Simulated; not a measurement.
# Mg6Sb4, a composed functional: a self-consistent calculation at fixed positions

Program: an electronic-structure code (development build), plane waves with its own PAW datasets. The cell is strained, with displaced atoms. It was generated, and needn't be a real material.

## Input

Lengths are in Å, energies in eV and positions fractional. Keys for the starting density, mixing and convergence are left out.

```yaml
crystal:
  lattice:
    - [7.119897, 4.144299, 0.016511]
    - [-2.243778, 3.919962, -0.011255]
    - [0.021947, -0.007874, 7.008625]
  atoms:
    - { symbol: Mg, position: [0.989239, 0.985989, 0.042711] }
    - { symbol: Mg, position: [0.478759, 0.506156, 0.981699] }
    - { symbol: Sb, position: [0.175231, 0.491516, 0.216071] }
    - { symbol: Sb, position: [0.675114, 0.998105, 0.248887] }
    - { symbol: Sb, position: [0.366076, 0.025215, 0.750816] }
    - { symbol: Sb, position: [0.832563, 0.473497, 0.751236] }
    - { symbol: Mg, position: [0.180582, 0.482536, 0.611764] }
    - { symbol: Mg, position: [0.627046, 0.009769, 0.636278] }
    - { symbol: Mg, position: [0.343732, 0.949346, 0.38464] }
    - { symbol: Mg, position: [0.825789, 0.44164, 0.342789] }
kpoints:
  mp_grid: { grid: [3, 4, 3], shift: [0.5, 0.5, 0.0] }
magnetization:
  spin_polarized: false
scf:
  occupations: { method: fermi_dirac, width: 0.1025 }
  lower_state_search: "off"
hamiltonian:
  pseudopotentials: { kind: paw }
  xc:
    exchange: { pbe: { weight: 1.0, kappa: 1.265, mu: 0.1492 } }
    correlation: pbe
basis:
  ecutwfc: 420
```

## Result

- Free energy: -37192.4247 eV per cell, -3719.2425 eV per atom (its zero depends on the PAW datasets)
- Energy extrapolated to zero smearing: -37192.4091 eV per cell
- Valence electrons: 120
- k-points at the start of the run: 18
- Spin: not polarised

Electrons near each atom are the smooth valence density's integral over a sphere (radii in Å: Mg 1.40, Sb 1.40). The spheres may overlap, only waves up to 11 Å⁻¹ are summed, and the values aren't ionic charges.

| Atom | Electrons |
|---|---|
| Mg 1 | 8.70 |
| Mg 2 | 8.71 |
| Sb 3 | 13.26 |
| Sb 4 | 13.34 |
| Sb 5 | 13.46 |
| Sb 6 | 13.17 |
| Mg 7 | 8.90 |
| Mg 8 | 9.26 |
| Mg 9 | 9.03 |
| Mg 10 | 9.05 |

Long-wave Fourier components of the smooth valence density, as its integral over the cell times exp(-iG·r), in electrons:

| h k l | d, Å | Re | Im |
|---|---|---|---|
| 1 0 0 | 8.238 | -5.79 | -0.04 |
| 0 0 1 | 7.008 | -3.91 | -1.88 |
| 1 0 1 | 5.349 | 4.54 | -7.30 |
| 1 0 -1 | 5.327 | 2.54 | 7.76 |
| 0 1 0 | 4.516 | 0.27 | -5.03 |
| 2 0 0 | 4.119 | -17.6 | 5.68 |
| 1 1 0 | 3.973 | -19.4 | 1.29 |
| 1 -1 0 | 3.948 | -26.9 | 5.96 |
| 0 1 -1 | 3.805 | -6.59 | 2.57 |
| 0 1 1 | 3.788 | 0.15 | 0.43 |
| 2 0 1 | 3.558 | 5.53 | 8.82 |
| 2 0 -1 | 3.545 | 37.2 | -4.70 |
| 0 0 2 | 3.504 | -27.4 | -6.68 |
| 1 1 -1 | 3.460 | 7.66 | 11.5 |

This state isn't known to be the ground state.
